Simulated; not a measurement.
# B2N3Ce3Ni2, r2SCAN +U: a self-consistent calculation at fixed positions

Program: an electronic-structure code (development build), plane waves with its own PAW datasets. The cell is strained, with displaced atoms. It was generated, and needn't be a real material.

## Input

Lengths are in Å, energies in eV and positions fractional. Keys for the starting density, mixing and convergence are left out.

```yaml
crystal:
  lattice:
    - [-0.018139, 3.575923, -0.007442]
    - [3.620246, -0.018139, -0.043605]
    - [1.92452, 1.799963, -10.24082]
  atoms:
    - { symbol: B, position: [0.206805, 0.198685, 0.608014] }
    - { symbol: B, position: [0.834749, 0.828313, 0.383379] }
    - { symbol: "N", position: [0.151721, 0.095542, 0.761174] }
    - { symbol: "N", position: [0.846295, 0.861766, 0.233884] }
    - { symbol: Ce, position: [0.317287, 0.472113, 0.258598], spin: 1.0 }
    - { symbol: Ce, position: [0.63208, 0.649984, 0.739351], spin: -1.0 }
    - { symbol: "N", position: [0.467319, 0.478712, 0.001412] }
    - { symbol: Ce, position: [0.99951, 0.99553, 0.00284], spin: 1.0 }
    - { symbol: Ni, position: [0.211717, 0.696267, 0.507946], spin: -2.0 }
    - { symbol: Ni, position: [0.711246, 0.221945, 0.497937], spin: 2.0 }
kpoints:
  mp_grid: { grid: [5, 5, 2], shift: [0.5, 0.5, 0.5] }
magnetization:
  spin_polarized: true
scf:
  occupations: { method: fermi_dirac }
hamiltonian:
  pseudopotentials: { kind: paw }
  xc: r2scan
  hubbard:
    projectors: all-electron-ortho-atomic
    sites:
      - { species: Ce, l: f, u: 6.05, j: 0.81 }
      - { species: Ni, l: d, u: 4.59, j: 0.58 }
basis:
  ecutwfc: 500
```

## Result

- Free energy: -32930.9486 eV per cell, -3293.0949 eV per atom (its zero depends on the PAW datasets)
- Energy extrapolated to zero smearing: -32930.8930 eV per cell
- Valence electrons: 93
- k-points at the start of the run: 25
- Spin: collinear
- Total spin moment of the cell: about 1.4 μB

Electrons near each atom are the smooth valence density's integral over a sphere (radii in Å: B 1.15, N 1.02, Ce 1.40, Ni 1.38). The spheres may overlap, only waves up to 11 Å⁻¹ are summed, and the values aren't ionic charges. The spin moments are the program's own, from other spheres that don't overlap.

| Atom | Electrons | Spin moment, μB |
|---|---|---|
| B 1 | 3.38 | -0.01 |
| B 2 | 3.24 | -0.01 |
| N 3 | 5.04 | 0.00 |
| N 4 | 5.14 | -0.02 |
| Ce 5 | 9.60 | 0.90 |
| Ce 6 | 9.45 | -0.93 |
| N 7 | 4.82 | -0.04 |
| Ce 8 | 9.49 | 0.93 |
| Ni 9 | 18.31 | 0.27 |
| Ni 10 | 18.25 | 0.31 |

Long-wave Fourier components of the smooth valence density, as its integral over the cell times exp(-iG·r), in electrons:

| h k l | d, Å | Re | Im |
|---|---|---|---|
| 0 0 1 | 10.213 | -24.0 | 0.30 |
| 0 0 2 | 5.106 | 20.8 | -2.02 |
| 0 1 1 | 3.579 | 4.80 | 2.83 |
| 0 1 0 | 3.549 | -2.58 | 3.45 |
| 1 0 1 | 3.525 | 1.39 | -2.17 |
| 1 0 0 | 3.520 | 1.36 | -2.02 |
| 0 0 3 | 3.404 | -17.6 | 1.29 |
| 0 1 2 | 3.228 | 2.78 | -4.67 |
| 1 0 2 | 3.171 | 0.61 | 0.01 |
| 0 1 -1 | 3.164 | 2.92 | -1.91 |
| 1 0 -1 | 3.160 | 1.11 | 0.93 |
| 0 1 3 | 2.742 | -0.09 | -2.59 |
| 1 0 3 | 2.696 | 4.69 | 0.19 |
| 1 0 -2 | 2.685 | 3.06 | 0.02 |

This state isn't known to be the ground state. An open f shell has many self-consistent states, and a run often ends in a higher one.
